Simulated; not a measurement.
# Cs2NaVCl6, PBEsol: a self-consistent calculation at fixed positions

Program: an electronic-structure code (development build), plane waves with its own PAW datasets. The cell matches entry 4514492 of the Crystallography Open Database, at 0.992 times its volume per atom.

## Input

Lengths are in Å, energies in eV and positions fractional. Keys for the starting density, mixing and convergence are left out.

```yaml
crystal:
  lattice:
    - [0.0, 5.160946, 5.160946]
    - [5.160946, 0.0, 5.160946]
    - [5.160946, 5.160946, 0.0]
  atoms:
    - { symbol: Cs, position: [0.25, 0.25, 0.25] }
    - { symbol: Cs, position: [0.75, 0.75, 0.75] }
    - { symbol: Na, position: [0.5, 0.5, 0.5] }
    - { symbol: V, position: [0.0, 0.0, 0.0] }
    - { symbol: Cl, position: [0.23135, 0.76865, 0.76865] }
    - { symbol: Cl, position: [0.76865, 0.23135, 0.76865] }
    - { symbol: Cl, position: [0.76865, 0.23135, 0.23135] }
    - { symbol: Cl, position: [0.23135, 0.76865, 0.23135] }
    - { symbol: Cl, position: [0.76865, 0.76865, 0.23135] }
    - { symbol: Cl, position: [0.23135, 0.23135, 0.76865] }
kpoints:
  mp_grid: { grid: [3, 3, 3], shift: [0.0, 0.0, 0.0] }
magnetization:
  spin_polarized: false
scf:
  occupations: { method: fermi_dirac }
  lower_state_search: "off"
hamiltonian:
  pseudopotentials: { kind: paw }
  xc: pbesol
basis:
  ecutwfc: 420
```

## Result

- Free energy: -21914.0648 eV per cell, -2191.4065 eV per atom (its zero depends on the PAW datasets)
- Energy extrapolated to zero smearing: -21913.8864 eV per cell
- Valence electrons: 82
- k-points at the start of the run: 4
- Spin: not polarised

Electrons near each atom are the smooth valence density's integral over a sphere (radii in Å: Cs 1.40, Na 1.40, V 1.40, Cl 1.28). The spheres may overlap, only waves up to 11 Å⁻¹ are summed, and the values aren't ionic charges.

| Atom | Electrons |
|---|---|
| Cs 1 | 6.68 |
| Cs 2 | 6.68 |
| Na 3 | 8.26 |
| V 4 | 12.14 |
| Cl 5 | 6.22 |
| Cl 6 | 6.22 |
| Cl 7 | 6.22 |
| Cl 8 | 6.22 |
| Cl 9 | 6.22 |
| Cl 10 | 6.22 |

Long-wave Fourier components of the smooth valence density, as its integral over the cell times exp(-iG·r), in electrons:

| h k l | d, Å | Re | Im |
|---|---|---|---|
| 0 0 1 | 5.959 | 7.39 | 0.00 |
| 0 1 0 | 5.959 | 7.39 | 0.00 |
| 1 0 0 | 5.959 | 7.39 | 0.00 |
| 1 1 1 | 5.959 | 7.39 | 0.00 |
| 0 1 1 | 5.161 | 18.1 | 0.00 |
| 1 0 1 | 5.161 | 18.1 | 0.00 |
| 1 1 0 | 5.161 | 18.1 | 0.00 |
| 0 1 -1 | 3.649 | 16.2 | 0.00 |
| 1 0 -1 | 3.649 | 16.2 | 0.00 |
| 1 1 2 | 3.649 | 16.2 | 0.00 |
| 1 2 1 | 3.649 | 16.2 | 0.00 |
| 1 -1 0 | 3.649 | 16.2 | 0.00 |
| 2 1 1 | 3.649 | 16.2 | 0.00 |
| 0 1 2 | 3.112 | 0.87 | 0.00 |

This state isn't known to be the ground state.
